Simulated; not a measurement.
# SnMnF6, r2SCAN +U: a self-consistent calculation at fixed positions

Program: an electronic-structure code (development build), plane waves with its own PAW datasets. The cell is strained, with displaced atoms. It was generated, and needn't be a real material.

## Input

Lengths are in Å, energies in eV and positions fractional. Keys for the starting density, mixing and convergence are left out.

```yaml
crystal:
  lattice:
    - [2.637135, 4.737605, -0.10603]
    - [-2.776376, 4.817996, 0.038152]
    - [-0.079166, -3.219334, 4.719629]
  atoms:
    - { symbol: Sn, position: [0.968111, 0.011971, 0.996713], spin: 0.0 }
    - { symbol: Mn, position: [0.540332, 0.508275, 0.518082], spin: 4.5 }
    - { symbol: F, position: [0.456481, 0.777278, 0.259784], spin: 0.0 }
    - { symbol: F, position: [0.044295, 0.388424, 0.248824], spin: 0.0 }
    - { symbol: F, position: [0.777825, 0.036112, 0.233025], spin: 0.0 }
    - { symbol: F, position: [0.604943, 0.192309, 0.765555], spin: 0.0 }
    - { symbol: F, position: [0.011573, 0.548929, 0.729501], spin: 0.0 }
    - { symbol: F, position: [0.168345, 0.989237, 0.709574], spin: 0.0 }
kpoints:
  mp_grid: { grid: [4, 4, 4], shift: [0.0, 0.5, 0.0] }
magnetization:
  spin_polarized: true
scf:
  occupations: { method: fermi_dirac, width: 0.0151 }
hamiltonian:
  pseudopotentials: { kind: paw }
  xc: r2scan
  hubbard:
    projectors: all-electron-ortho-atomic
    sites: [{ species: Mn, l: d, u_eff: 5.91 }]
total_charge: -1
basis:
  ecutwfc: 500
```

## Result

- Free energy: -14796.4687 eV per cell, -1849.5586 eV per atom (its zero depends on the PAW datasets)
- Energy extrapolated to zero smearing: -14796.4680 eV per cell
- Valence electrons: 72
- k-points at the start of the run: 32
- Spin: collinear
- Total spin moment of the cell: about 5.6 μB

Electrons near each atom are the smooth valence density's integral over a sphere (radii in Å: Sn 1.40, Mn 1.40, F 0.96). The spheres may overlap, only waves up to 11 Å⁻¹ are summed, and the values aren't ionic charges. The spin moments are the program's own, from other spheres that don't overlap.

| Atom | Electrons | Spin moment, μB |
|---|---|---|
| Sn 1 | 12.82 | 0.03 |
| Mn 2 | 13.42 | 4.49 |
| F 3 | 6.70 | 0.05 |
| F 4 | 6.75 | 0.03 |
| F 5 | 6.75 | 0.04 |
| F 6 | 6.86 | 0.03 |
| F 7 | 6.70 | 0.06 |
| F 8 | 6.69 | 0.04 |

Eigenvalues of the Hubbard occupation matrices (spin up; spin down):

- Mn 2 3d: 1.00 1.00 1.00 1.00 1.00; 0.01 0.01 0.01 0.03 0.03

Long-wave Fourier components of the smooth valence density, as its integral over the cell times exp(-iG·r), in electrons:

| h k l | d, Å | Re | Im |
|---|---|---|---|
| 0 0 1 | 4.692 | -3.14 | 1.36 |
| 0 1 0 | 4.570 | 3.29 | -2.91 |
| 1 1 -1 | 4.544 | 5.06 | 3.99 |
| 1 0 0 | 4.342 | 3.97 | 5.58 |
| 1 0 -1 | 3.976 | 14.8 | -0.62 |
| 1 1 0 | 3.924 | 17.4 | -2.32 |
| 0 1 -1 | 3.876 | 16.7 | -1.66 |
| 0 1 1 | 2.886 | 21.3 | -3.35 |
| 1 1 -2 | 2.854 | 21.7 | -0.29 |
| 1 2 -1 | 2.780 | 0.56 | -1.84 |
| 1 0 1 | 2.735 | 19.0 | 2.90 |
| 2 1 -1 | 2.708 | 4.07 | -1.58 |
| 1 -1 0 | 2.703 | 3.90 | 5.57 |
| 1 0 -2 | 2.467 | -4.72 | 4.35 |

This state isn't known to be the ground state.
